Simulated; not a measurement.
# BrBi2HoO4, a composed functional: a self-consistent calculation at fixed positions

Program: an electronic-structure code (development build), plane waves with its own PAW datasets. The cell is a known structure type with other elements put in, then strained and with its atoms displaced. It was generated, and needn't be a real material.

## Input

Lengths are in Å, energies in eV and positions fractional. Keys for the starting density, mixing and convergence are left out.

```yaml
crystal:
  lattice:
    - [3.794969, -0.014371, -0.008544]
    - [-0.014371, 3.782803, 0.008646]
    - [-0.020956, 0.021205, 9.278775]
  atoms:
    - { symbol: Br, position: [0.997161, 0.967671, 0.503275] }
    - { symbol: Bi, position: [0.51976, 0.530391, 0.76087] }
    - { symbol: Bi, position: [0.524637, 0.510951, 0.28083] }
    - { symbol: Ho, position: [0.007464, 0.03536, 0.999401] }
    - { symbol: O, position: [0.505999, 0.972026, 0.835819] }
    - { symbol: O, position: [0.03279, 0.549007, 0.849114] }
    - { symbol: O, position: [0.476366, 0.015799, 0.154174] }
    - { symbol: O, position: [0.986516, 0.485578, 0.140058] }
kpoints:
  mp_grid: { grid: [5, 5, 2], shift: [0.0, 0.0, 0.5] }
magnetization:
  spin_polarized: false
scf:
  occupations: { method: fermi_dirac }
  lower_state_search: "off"
hamiltonian:
  pseudopotentials: { kind: paw }
  xc: { exchange: rpbe, correlation: lda }
basis:
  ecutwfc: 420
```

## Result

- Free energy: -41565.4136 eV per cell, -5195.6767 eV per atom (its zero depends on the PAW datasets)
- Energy extrapolated to zero smearing: -41565.1539 eV per cell
- Valence electrons: 82
- k-points at the start of the run: 25
- Spin: not polarised

Electrons near each atom are the smooth valence density's integral over a sphere (radii in Å: Br 1.40, Bi 1.40, Ho 1.40, O 0.95). The spheres may overlap, only waves up to 11 Å⁻¹ are summed, and the values aren't ionic charges.

| Atom | Electrons |
|---|---|
| Br 1 | 6.16 |
| Bi 2 | 13.47 |
| Bi 3 | 12.71 |
| Ho 4 | 19.07 |
| O 5 | 5.97 |
| O 6 | 5.88 |
| O 7 | 5.75 |
| O 8 | 5.75 |

Long-wave Fourier components of the smooth valence density, as its integral over the cell times exp(-iG·r), in electrons:

| h k l | d, Å | Re | Im |
|---|---|---|---|
| 0 0 1 | 9.279 | 25.1 | 0.89 |
| 0 0 2 | 4.639 | -6.40 | 4.97 |
| 1 0 0 | 3.795 | 0.54 | 0.85 |
| 0 1 0 | 3.783 | 0.33 | 1.32 |
| 1 0 -1 | 3.518 | 12.5 | -1.43 |
| 0 1 1 | 3.508 | 7.83 | -3.11 |
| 1 0 1 | 3.507 | 13.7 | -1.80 |
| 0 1 -1 | 3.497 | 15.3 | -3.42 |
| 0 0 3 | 3.093 | -4.08 | -2.67 |
| 1 0 -2 | 2.944 | 32.5 | 1.67 |
| 0 1 2 | 2.938 | 25.8 | -8.60 |
| 1 0 2 | 2.931 | 32.2 | -6.11 |
| 0 1 -2 | 2.925 | 32.1 | -1.02 |
| 1 -1 0 | 2.689 | 11.8 | 1.03 |

This state isn't known to be the ground state.
